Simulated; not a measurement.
# Se3Tl, a composed functional: a self-consistent calculation at fixed positions

Program: an electronic-structure code (development build), plane waves with its own PAW datasets. The cell is a known structure type with other elements put in, at an estimated volume. It was generated, and needn't be a real material.

## Input

Lengths are in Å, energies in eV and positions fractional. Keys for the starting density, mixing and convergence are left out.

```yaml
crystal:
  lattice:
    - [4.83415, 0.0, 0.0]
    - [0.0, 4.83415, 0.0]
    - [0.0, 0.0, 4.83415]
  atoms:
    - { symbol: Se, position: [0.0, 0.5, 0.5] }
    - { symbol: Se, position: [0.5, 0.0, 0.5] }
    - { symbol: Se, position: [0.5, 0.5, 0.0] }
    - { symbol: Tl, position: [0.0, 0.0, 0.0] }
kpoints:
  mp_grid: { grid: [4, 4, 4], shift: [0.0, 0.0, 0.0] }
magnetization:
  spin_polarized: false
scf:
  occupations: { method: fermi_dirac }
  lower_state_search: "off"
hamiltonian:
  pseudopotentials: { kind: paw }
  xc: { exchange: r2scan, correlation: pbesol }
basis:
  ecutwfc: 500
```

## Result

- Free energy: -27922.5279 eV per cell, -6980.6320 eV per atom (its zero depends on the PAW datasets)
- Energy extrapolated to zero smearing: -27922.4323 eV per cell
- Valence electrons: 61
- k-points at the start of the run: 10
- Spin: not polarised

Electrons near each atom are the smooth valence density's integral over a sphere (radii in Å: Se 1.40, Tl 1.40). The spheres may overlap, only waves up to 11 Å⁻¹ are summed, and the values aren't ionic charges.

| Atom | Electrons |
|---|---|
| Se 1 | 14.56 |
| Se 2 | 14.56 |
| Se 3 | 14.56 |
| Tl 4 | 11.09 |

Long-wave Fourier components of the smooth valence density, as its integral over the cell times exp(-iG·r), in electrons:

| h k l | d, Å | Re | Im |
|---|---|---|---|
| 0 0 1 | 4.834 | -3.63 | 0.00 |
| 0 1 0 | 4.834 | -3.63 | 0.00 |
| 1 0 0 | 4.834 | -3.63 | 0.00 |
| 0 1 1 | 3.418 | -3.90 | 0.00 |
| 0 1 -1 | 3.418 | -3.90 | 0.00 |
| 1 0 1 | 3.418 | -3.90 | 0.00 |
| 1 0 -1 | 3.418 | -3.90 | 0.00 |
| 1 1 0 | 3.418 | -3.90 | 0.00 |
| 1 -1 0 | 3.418 | -3.90 | 0.00 |
| 1 1 1 | 2.791 | 37.2 | 0.00 |
| 1 1 -1 | 2.791 | 37.2 | 0.00 |
| 1 -1 1 | 2.791 | 37.2 | 0.00 |
| 1 -1 -1 | 2.791 | 37.2 | 0.00 |
| 0 0 2 | 2.417 | 32.9 | 0.00 |

This state isn't known to be the ground state.
